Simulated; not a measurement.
# Sm2S2, PBE +U: a self-consistent calculation at fixed positions

Program: an electronic-structure code (development build), plane waves with its own PAW datasets. The cell is a known structure type with other elements put in, at an estimated volume. It was generated, and needn't be a real material.

## Input

Lengths are in Å, energies in eV and positions fractional. Keys for the starting density, mixing and convergence are left out.

```yaml
crystal:
  lattice:
    - [5.83150681, 2.91575341, 2.91575341]
    - [2.91575341, 5.83150681, 2.91575341]
    - [2.91575341, 2.91575341, 5.83150681]
  symmetry: { detect: false, time_reversal: true }
  atoms:
    - { symbol: Sm, position: [0.0, 0.0, 0.0], spin: 6.0 }
    - { symbol: Sm, position: [0.5, 0.5, 0.5], spin: 6.0 }
    - { symbol: S, position: [0.25, 0.25, 0.25] }
    - { symbol: S, position: [0.75, 0.75, 0.75] }
kpoints:
  mp_grid: { grid: [5, 5, 5], shift: [0.0, 0.0, 0.0] }
magnetization:
  spin_polarized: true
scf:
  occupations: { method: fermi_dirac }
hamiltonian:
  pseudopotentials: { kind: paw }
  xc: pbe
  hubbard:
    projectors: all-electron-ortho-atomic
    sites: [{ species: Sm, l: f, u_eff: 3.41 }]
basis:
  ecutwfc: 420
```

## Result

- Free energy: -18300.8995 eV per cell, -4575.2249 eV per atom (its zero depends on the PAW datasets)
- Energy extrapolated to zero smearing: -18300.8692 eV per cell
- Valence electrons: 44
- k-points at the start of the run: 63
- Spin: collinear
- Total spin moment of the cell: about 11.9 μB

Electrons near each atom are the smooth valence density's integral over a sphere (radii in Å: Sm 1.40, S 1.32). The spheres may overlap, only waves up to 11 Å⁻¹ are summed, and the values aren't ionic charges. The spin moments are the program's own, from other spheres that don't overlap.

| Atom | Electrons | Spin moment, μB |
|---|---|---|
| Sm 1 | 13.81 | 5.75 |
| Sm 2 | 13.81 | 5.75 |
| S 3 | 5.42 | -0.06 |
| S 4 | 5.42 | -0.06 |

Long-wave Fourier components of the smooth valence density, as its integral over the cell times exp(-iG·r), in electrons:

| h k l | d, Å | Re | Im |
|---|---|---|---|
| 2 2 2 | 3.367 | 13.1 | 0.00 |
| 0 1 1 | 3.367 | 13.1 | 0.00 |
| 1 0 1 | 3.367 | 13.1 | 0.00 |
| 1 1 0 | 3.367 | 13.1 | 0.00 |
| 1 1 2 | 2.916 | 22.4 | 0.00 |
| 2 1 1 | 2.916 | 22.4 | 0.00 |
| 1 2 1 | 2.916 | 22.4 | 0.00 |
| 2 3 3 | 2.062 | 12.8 | 0.00 |
| 3 2 3 | 2.062 | 12.8 | 0.00 |
| 3 3 2 | 2.062 | 12.8 | 0.00 |
| 0 1 -1 | 2.062 | 12.8 | 0.00 |
| 1 0 -1 | 2.062 | 12.8 | 0.00 |
| 1 -1 0 | 2.062 | 12.9 | 0.00 |
| 2 1 0 | 1.971 | 0.03 | 0.00 |

This state isn't known to be the ground state. An open f shell has many self-consistent states, and a run often ends in a higher one.
